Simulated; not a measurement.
# Pd2Hg4, ωPBEh: a self-consistent calculation at fixed positions

Program: an electronic-structure code (development build), plane waves with its own PAW datasets. The cell is a known structure type with other elements put in, at an estimated volume. It was generated, and needn't be a real material.

## Input

Lengths are in Å, energies in eV and positions fractional. Keys for the starting density, mixing and convergence are left out.

```yaml
crystal:
  lattice:
    - [-2.29143755, 3.65118657, 4.01440341]
    - [4.5828751, 0.0, 0.0]
    - [2.29143755, 3.65118657, -4.01440341]
  atoms:
    - { symbol: Pd, position: [0.8, 0.55, 0.7] }
    - { symbol: Pd, position: [0.2, 0.45, 0.3] }
    - { symbol: Hg, position: [0.22, 0.16, 0.9] }
    - { symbol: Hg, position: [0.6, 0.16, 0.28] }
    - { symbol: Hg, position: [0.78, 0.84, 0.1] }
    - { symbol: Hg, position: [0.4, 0.84, 0.72] }
kpoints:
  mp_grid: { grid: [2, 3, 2], shift: [0, 0, 0] }
magnetization:
  spin_polarized: false
scf:
  occupations: { method: fermi_dirac }
hamiltonian:
  pseudopotentials: { kind: paw }
  xc: wpbeh
basis:
  ecutwfc: 420
```

## Result

The hybrid ran on the mesh above. Its free energy and density were then corrected to a 4×5×4 mesh, by adding the change that a PBE run showed between the two meshes.

- Free energy: -69164.3872 eV per cell, -11527.3979 eV per atom (its zero depends on the PAW datasets)
- Valence electrons: 116
- k-points at the start of the run: 6
- Spin: not polarised

Electrons near each atom are the smooth valence density's integral over a sphere (radii in Å: Pd 1.40, Hg 1.40). The spheres may overlap, only waves up to 11 Å⁻¹ are summed, and the values aren't ionic charges.

| Atom | Electrons |
|---|---|
| Pd 1 | 17.00 |
| Pd 2 | 17.00 |
| Hg 3 | 18.63 |
| Hg 4 | 18.63 |
| Hg 5 | 18.63 |
| Hg 6 | 18.63 |

Long-wave Fourier components of the smooth valence density, as its integral over the cell times exp(-iG·r), in electrons:

| h k l | d, Å | Re | Im |
|---|---|---|---|
| 0 0 1 | 5.402 | 11.5 | 0.00 |
| 1 0 0 | 5.402 | -11.5 | 0.00 |
| 1 0 -1 | 4.014 | -3.02 | 0.00 |
| 0 1 0 | 3.980 | 5.67 | 0.00 |
| 1 -1 -1 | 3.980 | 5.67 | 0.00 |
| 1 0 1 | 3.651 | 15.1 | 0.00 |
| 0 1 -1 | 2.791 | 28.5 | 0.00 |
| 1 1 0 | 2.791 | -28.5 | 0.00 |
| 1 -1 -2 | 2.791 | 28.5 | 0.00 |
| 2 -1 -1 | 2.791 | -28.5 | 0.00 |
| 0 0 2 | 2.701 | -31.4 | 0.00 |
| 2 0 0 | 2.701 | -31.4 | 0.00 |
| 0 1 2 | 2.691 | 37.9 | 0.00 |
| 1 1 1 | 2.691 | 37.9 | 0.00 |

This state isn't known to be the ground state.
